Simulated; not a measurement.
# Au6Ge2Sr2, r2SCAN: a self-consistent calculation at fixed positions

Program: an electronic-structure code (development build), plane waves with its own PAW datasets. The cell is a crystal's, with a point defect. It was generated, and needn't be a real material.

## Input

Lengths are in Å, energies in eV and positions fractional. Keys for the starting density, mixing and convergence are left out.

```yaml
crystal:
  lattice:
    - [6.120323, 0.026095, 0.015145]
    - [0.026095, 6.034309, 0.022672]
    - [0.013355, 0.019992, 5.375662]
  atoms:
    - { symbol: Au, position: [0.999075, 0.482622, 0.506752] }
    - { symbol: Au, position: [0.004278, 0.993601, 0.508159] }
    - { symbol: Au, position: [0.496916, 0.990342, 0.504799] }
    - { symbol: Au, position: [0.518489, 0.495259, 0.484049] }
    - { symbol: Ge, position: [0.248032, 0.270763, 0.829319] }
    - { symbol: Au, position: [0.757824, 0.722999, 0.151234] }
    - { symbol: Au, position: [0.277233, 0.255405, 0.246904] }
    - { symbol: Ge, position: [0.751956, 0.744511, 0.742708] }
    - { symbol: Sr, position: [0.250928, 0.753141, 0.020804] }
    - { symbol: Sr, position: [0.741286, 0.242697, 0.996554] }
kpoints:
  mp_grid: { grid: [3, 3, 4], shift: [0.5, 0.0, 0.5] }
magnetization:
  spin_polarized: false
scf:
  occupations: { method: gaussian, width: 0.0177 }
  lower_state_search: "off"
hamiltonian:
  pseudopotentials: { kind: paw }
  xc: r2scan
basis:
  ecutwfc: 500
```

## Result

- Free energy: -94699.8927 eV per cell, -9469.9893 eV per atom (its zero depends on the PAW datasets)
- Energy extrapolated to zero smearing: -94699.8920 eV per cell
- Valence electrons: 162
- k-points at the start of the run: 18
- Spin: not polarised

Electrons near each atom are the smooth valence density's integral over a sphere (radii in Å: Au 1.40, Ge 1.40, Sr 1.40). The spheres may overlap, only waves up to 11 Å⁻¹ are summed, and the values aren't ionic charges.

| Atom | Electrons |
|---|---|
| Au 1 | 18.04 |
| Au 2 | 17.96 |
| Au 3 | 18.03 |
| Au 4 | 18.10 |
| Ge 5 | 13.27 |
| Au 6 | 18.20 |
| Au 7 | 18.41 |
| Ge 8 | 13.68 |
| Sr 9 | 8.07 |
| Sr 10 | 8.08 |

Long-wave Fourier components of the smooth valence density, as the integral over the cell of the density times exp(-iG·r), in electrons:

| h k l | d, Å | Re | Im |
|---|---|---|---|
| 1 0 0 | 6.120 | -2.09 | 1.48 |
| 0 1 0 | 6.034 | -4.88 | -0.77 |
| 0 0 1 | 5.375 | -34.7 | -6.80 |
| 1 1 0 | 4.315 | -39.1 | -1.15 |
| 1 -1 0 | 4.279 | 38.8 | -5.32 |
| 1 0 1 | 4.049 | -4.70 | 5.69 |
| 1 0 -1 | 4.029 | 4.49 | -3.30 |
| 0 1 1 | 4.029 | -5.22 | 5.44 |
| 0 1 -1 | 3.999 | 1.50 | -0.17 |
| 1 1 1 | 3.380 | -1.42 | 5.14 |
| 1 1 -1 | 3.351 | -2.35 | 2.05 |
| 1 -1 -1 | 3.351 | 6.94 | 4.40 |
| 1 -1 1 | 3.345 | -3.19 | -4.84 |
| 2 0 0 | 3.060 | -4.53 | 1.93 |

This state isn't known to be the ground state.
